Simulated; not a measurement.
# La4I10, r2SCAN: a self-consistent calculation at fixed positions

Program: an electronic-structure code (development build), plane waves with its own PAW datasets. The cell matches entry 8100408 of the Crystallography Open Database, at 1.023 times its volume per atom.

## Input

Lengths are in Å, energies in eV and positions fractional. Keys for the starting density, mixing and convergence are left out.

```yaml
crystal:
  lattice:
    - [8.68346932, 0.0, 0.0]
    - [0.0, 4.43735782, 0.0]
    - [-0.05127779, 0.0, 14.69101177]
  atoms:
    - { symbol: La, position: [0.42084, 0.25, 0.65836] }
    - { symbol: La, position: [0.57916, 0.75, 0.34164] }
    - { symbol: La, position: [0.91707, 0.25, 0.15865] }
    - { symbol: La, position: [0.08293, 0.75, 0.84135] }
    - { symbol: I, position: [0.69529, 0.25, 0.49188] }
    - { symbol: I, position: [0.30471, 0.75, 0.50812] }
    - { symbol: I, position: [0.04689, 0.25, 0.67838] }
    - { symbol: I, position: [0.95311, 0.75, 0.32162] }
    - { symbol: I, position: [0.3566, 0.25, 0.87902] }
    - { symbol: I, position: [0.6434, 0.75, 0.12098] }
    - { symbol: I, position: [0.84783, 0.25, 0.92992] }
    - { symbol: I, position: [0.15217, 0.75, 0.07008] }
    - { symbol: I, position: [0.33452, 0.25, 0.27313] }
    - { symbol: I, position: [0.66548, 0.75, 0.72687] }
kpoints:
  mp_grid: { grid: [2, 4, 2], shift: [0.5, 0.0, 0.0] }
magnetization:
  spin_polarized: false
scf:
  occupations: { method: fermi_dirac, width: 0.0107 }
  lower_state_search: "off"
hamiltonian:
  pseudopotentials: { kind: paw }
  xc: r2scan
basis:
  ecutwfc: 500
```

## Result

- Free energy: -100362.8411 eV per cell, -7168.7744 eV per atom (its zero depends on the PAW datasets)
- Energy extrapolated to zero smearing: -100362.8337 eV per cell
- Valence electrons: 214
- k-points at the start of the run: 6
- Spin: not polarised

Electrons near each atom are the smooth valence density's integral over a sphere (radii in Å: La 1.40, I 1.40). The spheres may overlap, only waves up to 11 Å⁻¹ are summed, and the values aren't ionic charges.

| Atom | Electrons |
|---|---|
| La 1 | 8.11 |
| La 2 | 8.11 |
| La 3 | 8.09 |
| La 4 | 8.09 |
| I 5 | 15.15 |
| I 6 | 15.15 |
| I 7 | 15.15 |
| I 8 | 15.15 |
| I 9 | 15.14 |
| I 10 | 15.14 |
| I 11 | 15.15 |
| I 12 | 15.15 |
| I 13 | 15.15 |
| I 14 | 15.15 |

Long-wave Fourier components of the smooth valence density, as its integral over the cell times exp(-iG·r), in electrons:

| h k l | d, Å | Re | Im |
|---|---|---|---|
| 0 0 1 | 14.691 | 1.63 | 0.00 |
| 1 0 0 | 8.683 | 1.88 | 0.00 |
| 1 0 -1 | 7.487 | 15.2 | 0.00 |
| 1 0 1 | 7.464 | 22.6 | 0.00 |
| 0 0 2 | 7.346 | -11.3 | 0.00 |
| 1 0 -2 | 5.618 | -5.46 | 0.00 |
| 1 0 2 | 5.598 | -0.50 | 0.00 |
| 0 0 3 | 4.897 | 0.09 | 0.00 |
| 2 0 0 | 4.342 | -12.6 | 0.00 |
| 1 0 -3 | 4.272 | 0.94 | 0.00 |
| 1 0 3 | 4.259 | 38.6 | 0.00 |
| 0 1 1 | 4.248 | 25.0 | 0.00 |
| 0 1 -1 | 4.248 | -25.0 | 0.00 |
| 2 0 -1 | 4.168 | -6.93 | 0.00 |

This state isn't known to be the ground state.
